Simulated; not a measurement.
# Tm2Hg2Ag3Ce3, r2SCAN: a self-consistent calculation at fixed positions

Program: an electronic-structure code (development build), plane waves with its own PAW datasets. The cell is a stack of two films. It was generated, and needn't be a real material.

## Input

Lengths are in Å, energies in eV and positions fractional. Keys for the starting density, mixing and convergence are left out.

```yaml
crystal:
  lattice:
    - [3.652182, -0.009162, -0.02316]
    - [-0.009162, 3.660107, 0.040606]
    - [-0.122411, 0.21462, 19.50191]
  atoms:
    - { symbol: Tm, position: [0.044349, 0.728322, 0.147852] }
    - { symbol: Tm, position: [0.07816, 0.766636, 0.312324] }
    - { symbol: Hg, position: [0.523377, 0.194475, 0.049884] }
    - { symbol: Hg, position: [0.604793, 0.233948, 0.225043] }
    - { symbol: Ag, position: [0.726834, 0.804835, 0.542991] }
    - { symbol: Ag, position: [0.704414, 0.684302, 0.731864] }
    - { symbol: Ag, position: [0.754649, 0.758987, 0.940505] }
    - { symbol: Ce, position: [0.283851, 0.216078, 0.446961] }
    - { symbol: Ce, position: [0.228755, 0.291758, 0.631406] }
    - { symbol: Ce, position: [0.259857, 0.376839, 0.841775] }
kpoints:
  mp_grid: { grid: [5, 5, 1], shift: [0.5, 0.5, 0.0] }
magnetization:
  spin_polarized: false
scf:
  occupations: { method: gaussian, width: 0.0969 }
  lower_state_search: standard
hamiltonian:
  pseudopotentials: { kind: paw }
  xc: r2scan
basis:
  ecutwfc: 500
```

## Result

- Free energy: -96080.2595 eV per cell, -9608.0260 eV per atom (its zero depends on the PAW datasets)
- Energy extrapolated to zero smearing: -96080.1534 eV per cell
- Valence electrons: 179
- k-points at the start of the run: 13
- Spin: not polarised

Electrons near each atom are the smooth valence density's integral over a sphere (radii in Å: Tm 1.40, Hg 1.40, Ag 1.40, Ce 1.40). The spheres may overlap, only waves up to 11 Å⁻¹ are summed, and the values aren't ionic charges.

| Atom | Electrons |
|---|---|
| Tm 1 | 20.97 |
| Tm 2 | 20.95 |
| Hg 3 | 18.61 |
| Hg 4 | 18.86 |
| Ag 5 | 18.24 |
| Ag 6 | 18.14 |
| Ag 7 | 18.06 |
| Ce 8 | 9.37 |
| Ce 9 | 9.32 |
| Ce 10 | 9.29 |

Long-wave Fourier components of the smooth valence density, as its integral over the cell times exp(-iG·r), in electrons:

| h k l | d, Å | Re | Im |
|---|---|---|---|
| 0 0 1 | 19.497 | 11.5 | -19.7 |
| 0 0 2 | 9.749 | -10.0 | -17.9 |
| 0 0 3 | 6.499 | -3.52 | 13.5 |
| 0 0 4 | 4.874 | 14.3 | -2.73 |
| 0 0 5 | 3.899 | -16.8 | 22.0 |
| 0 1 0 | 3.659 | 1.15 | 31.8 |
| 1 0 0 | 3.652 | -0.14 | 22.4 |
| 0 1 1 | 3.611 | -7.41 | -17.4 |
| 1 0 -1 | 3.598 | 9.45 | 23.6 |
| 0 1 -1 | 3.582 | 1.63 | 6.40 |
| 1 0 1 | 3.581 | -25.0 | -7.71 |
| 0 1 2 | 3.451 | 8.54 | -9.29 |
| 1 0 -2 | 3.434 | -22.8 | 1.08 |
| 1 0 2 | 3.406 | -5.87 | 14.6 |

This state isn't known to be the ground state.
